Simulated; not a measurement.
# LaFeGe3, a composed functional: a self-consistent calculation at fixed positions

Program: an electronic-structure code (development build), plane waves with its own PAW datasets. The cell is strained, with displaced atoms. It was generated, and needn't be a real material.

## Input

Lengths are in Å, energies in eV and positions fractional. Keys for the starting density, mixing and convergence are left out.

```yaml
crystal:
  lattice:
    - [0.021692, 4.378058, 0.053528]
    - [4.389134, 0.021692, 0.02417]
    - [2.177808, 2.138741, -4.89712]
  atoms:
    - { symbol: La, position: [0.043208, 0.021442, 0.986857] }
    - { symbol: Fe, position: [0.710887, 0.604342, 0.683734] }
    - { symbol: Ge, position: [0.433694, 0.397906, 0.140604] }
    - { symbol: Ge, position: [0.776876, 0.221476, 0.476258] }
    - { symbol: Ge, position: [0.269879, 0.765573, 0.446674] }
kpoints:
  mp_grid: { grid: [3, 3, 2], shift: [0, 0, 0] }
magnetization:
  spin_polarized: false
scf:
  occupations: { method: fermi_dirac }
hamiltonian:
  pseudopotentials: { kind: paw }
  xc:
    exchange: pbe
    correlation: pbe
    exx: { coeff: 0.376, omega: 0.315 }
basis:
  ecutwfc: 420
```

## Result

The hybrid ran on the mesh above. Its free energy and density were then corrected to a 5×5×4 mesh, by adding the change that a PBE run showed between the two meshes.

- Free energy: -23624.0857 eV per cell, -4724.8171 eV per atom (its zero depends on the PAW datasets)
- Valence electrons: 69
- k-points at the start of the run: 10
- Spin: not polarised

Electrons near each atom are the smooth valence density's integral over a sphere (radii in Å: La 1.40, Fe 1.40, Ge 1.40). The spheres may overlap, only waves up to 11 Å⁻¹ are summed, and the values aren't ionic charges.

| Atom | Electrons |
|---|---|
| La 1 | 8.18 |
| Fe 2 | 16.05 |
| Ge 3 | 13.13 |
| Ge 4 | 13.01 |
| Ge 5 | 13.06 |

Long-wave Fourier components of the smooth valence density, as its integral over the cell times exp(-iG·r), in electrons:

| h k l | d, Å | Re | Im |
|---|---|---|---|
| 0 0 1 | 4.935 | -14.0 | -1.46 |
| 1 0 0 | 4.038 | -7.18 | 6.71 |
| 0 1 0 | 4.027 | -10.5 | 0.73 |
| 0 1 1 | 3.994 | -8.99 | -10.9 |
| 1 0 1 | 3.965 | -17.1 | -4.50 |
| 1 1 1 | 3.114 | 5.82 | -2.24 |
| 1 -1 0 | 3.084 | 3.74 | -6.43 |
| 1 1 0 | 2.664 | 20.8 | -5.01 |
| 1 0 -1 | 2.661 | 12.2 | -12.1 |
| 0 1 -1 | 2.646 | 7.93 | -3.69 |
| 1 -1 -1 | 2.627 | 16.7 | -7.50 |
| 0 1 2 | 2.619 | 8.77 | 9.59 |
| 1 1 2 | 2.604 | 21.7 | 9.59 |
| 1 -1 1 | 2.604 | 26.7 | 3.03 |

This state isn't known to be the ground state.
